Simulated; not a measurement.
# Ir4Na2, PBE: a self-consistent calculation at fixed positions

Program: an electronic-structure code (development build), plane waves with its own PAW datasets. The cell is a known structure type with other elements put in, then strained and with its atoms displaced. It was generated, and needn't be a real material.

## Input

Lengths are in Å, energies in eV and positions fractional. Keys for the starting density, mixing and convergence are left out.

```yaml
crystal:
  lattice:
    - [0.020065, 3.747676, 3.796101]
    - [3.873616, 0.002352, 3.813815]
    - [3.858467, 3.750241, 0.0175]
  atoms:
    - { symbol: Ir, position: [0.606841, 0.660043, 0.59113] }
    - { symbol: Ir, position: [0.083286, 0.70957, 0.588109] }
    - { symbol: Ir, position: [0.641672, 0.602946, 0.200884] }
    - { symbol: Ir, position: [0.617778, 0.106805, 0.665049] }
    - { symbol: Na, position: [0.92912, 0.070258, 0.963022] }
    - { symbol: Na, position: [0.283392, 0.280849, 0.24128] }
kpoints:
  mp_grid: { grid: [4, 4, 4], shift: [0.5, 0.5, 0.0] }
magnetization:
  spin_polarized: false
scf:
  occupations: { method: fermi_dirac }
  lower_state_search: "off"
hamiltonian:
  pseudopotentials: { kind: paw }
  xc: pbe
basis:
  ecutwfc: 420
```

## Result

- Free energy: -50710.9986 eV per cell, -8451.8331 eV per atom (its zero depends on the PAW datasets)
- Energy extrapolated to zero smearing: -50710.8996 eV per cell
- Valence electrons: 86
- k-points at the start of the run: 32
- Spin: not polarised

Electrons near each atom are the smooth valence density's integral over a sphere (radii in Å: Ir 1.40, Na 1.40). The spheres may overlap, only waves up to 11 Å⁻¹ are summed, and the values aren't ionic charges.

| Atom | Electrons |
|---|---|
| Ir 1 | 16.25 |
| Ir 2 | 16.01 |
| Ir 3 | 16.24 |
| Ir 4 | 16.06 |
| Na 5 | 8.47 |
| Na 6 | 8.43 |

Long-wave Fourier components of the smooth valence density, as its integral over the cell times exp(-iG·r), in electrons:

| h k l | d, Å | Re | Im |
|---|---|---|---|
| 1 1 1 | 4.402 | -13.7 | -2.49 |
| 0 1 0 | 4.398 | -5.01 | 12.7 |
| 0 0 1 | 4.376 | -16.9 | 6.88 |
| 1 0 0 | 4.372 | -11.4 | 16.3 |
| 0 1 1 | 3.856 | 1.95 | -0.75 |
| 1 1 0 | 3.796 | 1.02 | 2.42 |
| 1 0 1 | 3.748 | 0.75 | 3.15 |
| 1 2 1 | 2.718 | 9.79 | -11.3 |
| 1 0 -1 | 2.693 | 12.5 | -2.34 |
| 1 1 2 | 2.689 | 14.7 | 4.05 |
| 1 -1 0 | 2.686 | 12.0 | -0.06 |
| 0 1 -1 | 2.667 | 9.98 | -23.4 |
| 2 1 1 | 2.667 | 9.32 | -8.30 |
| 1 2 2 | 2.322 | 9.59 | -16.5 |

This state isn't known to be the ground state.
